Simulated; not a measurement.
# SbKS2, a composed functional: a self-consistent calculation at fixed positions

Program: an electronic-structure code (development build), plane waves with its own PAW datasets. The cell is a known structure type with other elements put in, then strained and with its atoms displaced. It was generated, and needn't be a real material.

## Input

Lengths are in Å, energies in eV and positions fractional. Keys for the starting density, mixing and convergence are left out.

```yaml
crystal:
  lattice:
    - [1.996528, 3.446435, 0.142632]
    - [-2.220205, 3.575575, 0.033363]
    - [0.269433, -2.159453, 7.279305]
  atoms:
    - { symbol: Sb, position: [0.998796, 0.958254, 0.988165] }
    - { symbol: K, position: [0.440401, 0.516631, 0.52799] }
    - { symbol: S, position: [0.721118, 0.788581, 0.226934] }
    - { symbol: S, position: [0.306249, 0.22472, 0.76549] }
kpoints:
  mp_grid: { grid: [5, 5, 3], shift: [0.0, 0.0, 0.0] }
magnetization:
  spin_polarized: false
scf:
  occupations: { method: fermi_dirac }
  lower_state_search: "off"
hamiltonian:
  pseudopotentials: { kind: paw }
  xc:
    exchange: { pbe: { weight: 1.0, kappa: 0.741, mu: 0.2071 } }
    correlation: lda
basis:
  ecutwfc: 420
```

## Result

- Free energy: -9919.3745 eV per cell, -2479.8436 eV per atom (its zero depends on the PAW datasets)
- Energy extrapolated to zero smearing: -9919.3739 eV per cell
- Valence electrons: 36
- k-points at the start of the run: 38
- Spin: not polarised

Electrons near each atom are the smooth valence density's integral over a sphere (radii in Å: Sb 1.40, K 1.40, S 1.32). The spheres may overlap, only waves up to 11 Å⁻¹ are summed, and the values aren't ionic charges.

| Atom | Electrons |
|---|---|
| Sb 1 | 12.76 |
| K 2 | 7.92 |
| S 3 | 5.23 |
| S 4 | 5.31 |

Long-wave Fourier components of the smooth valence density, as the integral over the cell of the density times exp(-iG·r), in electrons:

| h k l | d, Å | Re | Im |
|---|---|---|---|
| 0 0 1 | 7.323 | 6.80 | 2.37 |
| 0 0 2 | 3.662 | 8.59 | -0.87 |
| 0 1 0 | 3.648 | 5.31 | 3.10 |
| 0 1 -1 | 3.540 | 9.00 | 2.67 |
| 1 0 0 | 3.503 | 2.69 | -1.93 |
| 1 1 -1 | 3.431 | 4.05 | -0.55 |
| 1 1 0 | 3.389 | 8.29 | 4.88 |
| 1 0 -1 | 3.274 | 7.99 | 2.90 |
| 1 0 1 | 3.057 | 19.1 | 1.42 |
| 0 1 1 | 3.047 | 18.9 | 1.44 |
| 1 1 -2 | 2.886 | 17.3 | 2.94 |
| 0 1 -2 | 2.865 | 1.63 | -0.01 |
| 1 1 1 | 2.811 | 2.23 | 2.44 |
| 1 0 -2 | 2.650 | 4.59 | -4.11 |

This state isn't known to be the ground state.
